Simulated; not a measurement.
# RbF3V, a composed functional: a self-consistent calculation at fixed positions

Program: an electronic-structure code (development build), plane waves with its own PAW datasets. The cell is strained, with displaced atoms. It was generated, and needn't be a real material.

## Input

Lengths are in Å, energies in eV and positions fractional. Keys for the starting density, mixing and convergence are left out.

```yaml
crystal:
  lattice:
    - [4.105987, 0.114178, 0.13193]
    - [0.114178, 4.168066, 0.040171]
    - [0.13193, 0.040171, 4.216162]
  atoms:
    - { symbol: Rb, position: [0.997412, 0.993788, 0.007503] }
    - { symbol: F, position: [0.532043, 0.525047, 0.969339] }
    - { symbol: F, position: [0.996376, 0.476047, 0.54277] }
    - { symbol: F, position: [0.490876, 0.03074, 0.488151] }
    - { symbol: V, position: [0.502463, 0.462432, 0.470865] }
kpoints:
  mp_grid: { grid: [3, 3, 3], shift: [0, 0, 0] }
magnetization:
  spin_polarized: false
scf:
  occupations: { method: fermi_dirac, width: 0.1418 }
hamiltonian:
  pseudopotentials: { kind: paw }
  xc:
    exchange: pbe
    correlation: pbe
    exx: [{ coeff: 0.239, omega: 0.523 }, { coeff: 0.11 }]
basis:
  ecutwfc: 420
```

## Result

The hybrid ran on the mesh above. Its free energy and density were then corrected to a 5×4×4 mesh, by adding the change that a PBE run showed between the two meshes.

- Free energy: -8608.2565 eV per cell, -1721.6513 eV per atom (its zero depends on the PAW datasets)
- Valence electrons: 43
- k-points at the start of the run: 14
- Spin: not polarised

Electrons near each atom are the smooth valence density's integral over a sphere (radii in Å: Rb 1.40, F 0.96, V 1.40). The spheres may overlap, only waves up to 11 Å⁻¹ are summed, and the values aren't ionic charges.

| Atom | Electrons |
|---|---|
| Rb 1 | 7.50 |
| F 2 | 6.76 |
| F 3 | 6.77 |
| F 4 | 6.81 |
| V 5 | 12.54 |

Long-wave Fourier components of the smooth valence density, as its integral over the cell times exp(-iG·r), in electrons:

| h k l | d, Å | Re | Im |
|---|---|---|---|
| 0 0 1 | 4.209 | -10.1 | 0.30 |
| 0 1 0 | 4.163 | -10.2 | -3.27 |
| 1 0 0 | 4.095 | -10.2 | 1.30 |
| 1 0 1 | 3.032 | 7.08 | 3.41 |
| 1 1 0 | 3.002 | 6.76 | -0.05 |
| 0 1 1 | 2.985 | 6.24 | 3.21 |
| 0 1 -1 | 2.936 | 6.87 | 6.36 |
| 1 0 -1 | 2.848 | 6.95 | -0.91 |
| 1 -1 0 | 2.843 | 6.36 | -2.96 |
| 1 1 1 | 2.514 | 11.1 | -4.55 |
| 1 -1 1 | 2.392 | 9.53 | 0.69 |
| 1 1 -1 | 2.380 | 8.77 | -1.44 |
| 1 -1 -1 | 2.322 | 10.3 | 3.32 |
| 0 0 2 | 2.105 | 19.6 | 2.06 |

This state isn't known to be the ground state.
